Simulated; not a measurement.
# S8Yb4Co2, PBE: a self-consistent calculation at fixed positions

Program: an electronic-structure code (development build), plane waves with its own PAW datasets. The cell is a known structure type with other elements put in, at an estimated volume. It was generated, and needn't be a real material.

## Input

Lengths are in Å, energies in eV and positions fractional. Keys for the starting density, mixing and convergence are left out.

```yaml
crystal:
  lattice:
    - [0.0, 5.389003, 5.389003]
    - [5.389003, 0.0, 5.389003]
    - [5.389003, 5.389003, 0.0]
  atoms:
    - { symbol: S, position: [0.377, 0.377, 0.377] }
    - { symbol: S, position: [0.381, 0.873, 0.873] }
    - { symbol: S, position: [0.377, 0.377, 0.869] }
    - { symbol: S, position: [0.873, 0.381, 0.873] }
    - { symbol: S, position: [0.869, 0.377, 0.377] }
    - { symbol: S, position: [0.873, 0.873, 0.873] }
    - { symbol: S, position: [0.377, 0.869, 0.377] }
    - { symbol: S, position: [0.873, 0.873, 0.381] }
    - { symbol: Yb, position: [0.625, 0.625, 0.625] }
    - { symbol: Yb, position: [0.125, 0.625, 0.625] }
    - { symbol: Yb, position: [0.625, 0.625, 0.125] }
    - { symbol: Yb, position: [0.625, 0.125, 0.625] }
    - { symbol: Co, position: [0.0, 0.0, 0.0] }
    - { symbol: Co, position: [0.25, 0.25, 0.25] }
kpoints:
  mp_grid: { grid: [3, 3, 3], shift: [0.0, 0.0, 0.0] }
magnetization:
  spin_polarized: false
scf:
  occupations: { method: fermi_dirac }
  lower_state_search: "off"
hamiltonian:
  pseudopotentials: { kind: paw }
  xc: pbe
basis:
  ecutwfc: 420
```

## Result

- Free energy: -72664.0162 eV per cell, -5190.2869 eV per atom (its zero depends on the PAW datasets)
- Energy extrapolated to zero smearing: -72663.5140 eV per cell
- Valence electrons: 178
- k-points at the start of the run: 4
- Spin: not polarised

Electrons near each atom are the smooth valence density's integral over a sphere (radii in Å: S 1.32, Yb 1.40, Co 1.39). The spheres may overlap, only waves up to 11 Å⁻¹ are summed, and the values aren't ionic charges.

| Atom | Electrons |
|---|---|
| S 1 | 5.38 |
| S 2 | 5.38 |
| S 3 | 5.38 |
| S 4 | 5.38 |
| S 5 | 5.38 |
| S 6 | 5.38 |
| S 7 | 5.38 |
| S 8 | 5.38 |
| Yb 9 | 22.12 |
| Yb 10 | 22.12 |
| Yb 11 | 22.12 |
| Yb 12 | 22.12 |
| Co 13 | 16.30 |
| Co 14 | 16.30 |

Long-wave Fourier components of the smooth valence density, as its integral over the cell times exp(-iG·r), in electrons:

| h k l | d, Å | Re | Im |
|---|---|---|---|
| 0 0 1 | 6.223 | -15.3 | 15.3 |
| 0 1 0 | 6.223 | -15.3 | 15.3 |
| 1 0 0 | 6.223 | -15.3 | 15.3 |
| 1 1 1 | 6.223 | -15.3 | -15.3 |
| 0 1 -1 | 3.811 | 27.5 | 0.00 |
| 1 0 -1 | 3.811 | 27.5 | 0.00 |
| 1 1 2 | 3.811 | 27.5 | 0.00 |
| 1 -1 0 | 3.811 | 27.5 | 0.00 |
| 1 2 1 | 3.811 | 27.5 | 0.00 |
| 2 1 1 | 3.811 | 27.5 | 0.00 |
| 0 1 2 | 3.250 | 37.1 | 37.1 |
| 0 2 1 | 3.250 | 37.1 | 37.1 |
| 1 0 2 | 3.250 | 37.1 | 37.1 |
| 1 1 -1 | 3.250 | 37.1 | -37.1 |

This state isn't known to be the ground state.
